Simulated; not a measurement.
# ZrBaO3, ωPBEh: a self-consistent calculation at fixed positions

Program: an electronic-structure code (development build), plane waves with its own PAW datasets. The cell is strained, with displaced atoms. It was generated, and needn't be a real material.

## Input

Lengths are in Å, energies in eV and positions fractional. Keys for the starting density, mixing and convergence are left out.

```yaml
crystal:
  lattice:
    - [4.119492, -0.058371, -0.044987]
    - [-0.058371, 4.063694, -0.066024]
    - [-0.044987, -0.066024, 4.349576]
  atoms:
    - { symbol: Zr, position: [0.007582, 0.986044, 0.993866] }
    - { symbol: Ba, position: [0.497301, 0.49013, 0.485364] }
    - { symbol: O, position: [0.502163, 0.002397, 0.009683] }
    - { symbol: O, position: [0.98083, 0.504131, 0.996377] }
    - { symbol: O, position: [0.008753, 0.008387, 0.496984] }
kpoints:
  mp_grid: { grid: [3, 3, 3], shift: [0, 0, 0] }
magnetization:
  spin_polarized: false
scf:
  occupations: { method: fermi_dirac }
hamiltonian:
  pseudopotentials: { kind: paw }
  xc: wpbeh
basis:
  ecutwfc: 420
```

## Result

The hybrid ran on the mesh above. Its free energy and density were then corrected to a 5×5×4 mesh, by adding the change that a PBE run showed between the two meshes.

- Free energy: -11846.6774 eV per cell, -2369.3355 eV per atom (its zero depends on the PAW datasets)
- Valence electrons: 40
- k-points at the start of the run: 14
- Spin: not polarised

Electrons near each atom are the smooth valence density's integral over a sphere (radii in Å: Zr 1.40, Ba 1.40, O 0.95). The spheres may overlap, only waves up to 11 Å⁻¹ are summed, and the values aren't ionic charges.

| Atom | Electrons |
|---|---|
| Zr 1 | 10.48 |
| Ba 2 | 7.36 |
| O 3 | 5.79 |
| O 4 | 5.82 |
| O 5 | 5.73 |

Long-wave Fourier components of the smooth valence density, as its integral over the cell times exp(-iG·r), in electrons:

| h k l | d, Å | Re | Im |
|---|---|---|---|
| 0 0 1 | 4.347 | 7.76 | -0.53 |
| 1 0 0 | 4.117 | 7.63 | -0.04 |
| 0 1 0 | 4.061 | 7.64 | 0.13 |
| 1 0 -1 | 3.023 | 4.68 | -0.20 |
| 0 1 -1 | 3.016 | 4.70 | 0.96 |
| 1 0 1 | 2.957 | 4.46 | 1.46 |
| 1 -1 0 | 2.934 | 4.42 | -1.61 |
| 0 1 1 | 2.921 | 4.31 | 1.05 |
| 1 1 0 | 2.850 | 4.14 | -0.31 |
| 1 -1 1 | 2.440 | -9.27 | -1.03 |
| 1 1 -1 | 2.426 | -9.20 | 0.12 |
| 1 -1 -1 | 2.424 | -9.24 | -1.14 |
| 1 1 1 | 2.344 | -8.73 | 0.25 |
| 0 0 2 | 2.174 | 15.4 | 0.41 |

This state isn't known to be the ground state.
